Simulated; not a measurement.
# BaSnAg2S4, a composed functional: a self-consistent calculation at fixed positions

Program: an electronic-structure code (development build), plane waves with its own PAW datasets. The cell is a known structure type with other elements put in, at an estimated volume. It was generated, and needn't be a real material.

## Input

Lengths are in Å, energies in eV and positions fractional. Keys for the starting density, mixing and convergence are left out.

```yaml
crystal:
  lattice:
    - [-3.476765, 3.664397, 4.073914]
    - [3.476765, -3.664397, 4.073914]
    - [3.476765, 3.664397, -4.073914]
  atoms:
    - { symbol: Ba, position: [0.0, 0.0, 0.0] }
    - { symbol: Sn, position: [0.5, 0.5, 0.0] }
    - { symbol: Ag, position: [0.69269, 0.19269, 0.5] }
    - { symbol: Ag, position: [0.30731, 0.80731, 0.5] }
    - { symbol: S, position: [0.52386, 0.53313, 0.40103] }
    - { symbol: S, position: [0.1321, 0.12283, 0.59897] }
    - { symbol: S, position: [0.47614, 0.87717, 0.00927] }
    - { symbol: S, position: [0.8679, 0.46687, 0.99073] }
kpoints:
  mp_grid: { grid: [2, 2, 2], shift: [0, 0, 0] }
magnetization:
  spin_polarized: false
scf:
  occupations: { method: fermi_dirac, width: 0.0168 }
hamiltonian:
  pseudopotentials: { kind: paw }
  xc:
    exchange: pbe
    correlation: pbe
    exx: { coeff: 0.135, omega: 0.245 }
basis:
  ecutwfc: 420
```

## Result

The hybrid ran on the mesh above. Its free energy and density were then corrected to a 4×4×4 mesh, by adding the change that a PBE run showed between the two meshes.

- Free energy: -30778.9819 eV per cell, -3847.3727 eV per atom (its zero depends on the PAW datasets)
- Valence electrons: 86
- k-points at the start of the run: 5
- Spin: not polarised

Electrons near each atom are the smooth valence density's integral over a sphere (radii in Å: Ba 1.40, Sn 1.40, Ag 1.40, S 1.32). The spheres may overlap, only waves up to 11 Å⁻¹ are summed, and the values aren't ionic charges.

| Atom | Electrons |
|---|---|
| Ba 1 | 7.30 |
| Sn 2 | 12.26 |
| Ag 3 | 18.00 |
| Ag 4 | 18.00 |
| S 5 | 5.32 |
| S 6 | 5.32 |
| S 7 | 5.32 |
| S 8 | 5.32 |

Long-wave Fourier components of the smooth valence density, as its integral over the cell times exp(-iG·r), in electrons:

| h k l | d, Å | Re | Im |
|---|---|---|---|
| 0 1 -1 | 5.449 | -19.3 | 0.00 |
| 1 0 0 | 5.449 | -19.3 | 0.00 |
| 0 1 0 | 5.289 | 4.56 | 0.00 |
| 1 0 -1 | 5.289 | 4.56 | 0.00 |
| 0 0 1 | 5.044 | -13.3 | 0.00 |
| 1 -1 0 | 5.044 | -13.3 | 0.00 |
| 1 1 -1 | 4.074 | -16.0 | 0.00 |
| 1 -1 1 | 3.664 | 31.7 | 0.00 |
| 1 -1 -1 | 3.477 | 30.0 | 0.00 |
| 0 2 -1 | 3.169 | 31.3 | 8.73 |
| 1 1 0 | 3.169 | 31.3 | -8.73 |
| 1 1 -2 | 3.169 | 31.3 | -8.73 |
| 2 0 -1 | 3.169 | 31.3 | 8.73 |
| 0 1 -2 | 3.012 | 5.39 | 5.79 |

This state isn't known to be the ground state.
